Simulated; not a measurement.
# AgHg2Ti, a composed functional: a self-consistent calculation at fixed positions

Program: an electronic-structure code (development build), plane waves with its own PAW datasets. The cell matches entry 1509376 of the Crystallography Open Database, at 1.004 times its volume per atom.

## Input

Lengths are in Å, energies in eV and positions fractional. Keys for the starting density, mixing and convergence are left out.

```yaml
crystal:
  lattice:
    - [4.155983, 0.0, 0.0]
    - [0.0, 4.155983, 0.0]
    - [0.0, 0.0, 4.065853]
  atoms:
    - { symbol: Ag, position: [0.0, 0.0, 0.0], spin: 0.0 }
    - { symbol: Hg, position: [0.0, 0.5, 0.5], spin: 0.0 }
    - { symbol: Hg, position: [0.5, 0.0, 0.5], spin: 0.0 }
    - { symbol: Ti, position: [0.5, 0.5, 0.0], spin: 1.0 }
kpoints:
  mp_grid: { grid: [4, 4, 5], shift: [0, 0, 0] }
magnetization:
  spin_polarized: true
scf:
  occupations: { method: fermi_dirac }
hamiltonian:
  pseudopotentials: { kind: paw }
  xc:
    exchange: pbe
    correlation: pbe
    exx: { coeff: 0.406, omega: 0.25 }
basis:
  ecutwfc: 420
```

## Result

- Free energy: -37732.0854 eV per cell, -9433.0214 eV per atom (its zero depends on the PAW datasets)
- Energy extrapolated to zero smearing: -37732.0723 eV per cell
- Valence electrons: 71
- k-points at the start of the run: 18
- Spin: collinear
- Total spin moment of the cell: about 2.1 μB

Electrons near each atom are the smooth valence density's integral over a sphere (radii in Å: Ag 1.40, Hg 1.40, Ti 1.40). The spheres may overlap, only waves up to 11 Å⁻¹ are summed, and the values aren't ionic charges. The spin moments are the program's own, from other spheres that don't overlap.

| Atom | Electrons | Spin moment, μB |
|---|---|---|
| Ag 1 | 18.27 | 0.06 |
| Hg 2 | 18.82 | 0.03 |
| Hg 3 | 18.82 | 0.03 |
| Ti 4 | 10.74 | 1.58 |

Long-wave Fourier components of the smooth valence density, as its integral over the cell times exp(-iG·r), in electrons:

| h k l | d, Å | Re | Im |
|---|---|---|---|
| 0 1 0 | 4.156 | 6.24 | 0.00 |
| 1 0 0 | 4.156 | 6.24 | 0.00 |
| 0 0 1 | 4.066 | -6.60 | 0.00 |
| 1 1 0 | 2.939 | -5.01 | 0.00 |
| 1 -1 0 | 2.939 | -5.00 | 0.00 |
| 0 1 1 | 2.906 | 5.34 | 0.00 |
| 0 1 -1 | 2.906 | 5.34 | 0.00 |
| 1 0 1 | 2.906 | 5.34 | 0.00 |
| 1 0 -1 | 2.906 | 5.34 | 0.00 |
| 1 1 1 | 2.382 | 36.0 | 0.00 |
| 1 1 -1 | 2.382 | 36.0 | 0.00 |
| 1 -1 1 | 2.382 | 36.0 | 0.00 |
| 1 -1 -1 | 2.382 | 36.0 | 0.00 |
| 0 2 0 | 2.078 | 30.3 | 0.00 |

This state isn't known to be the ground state.
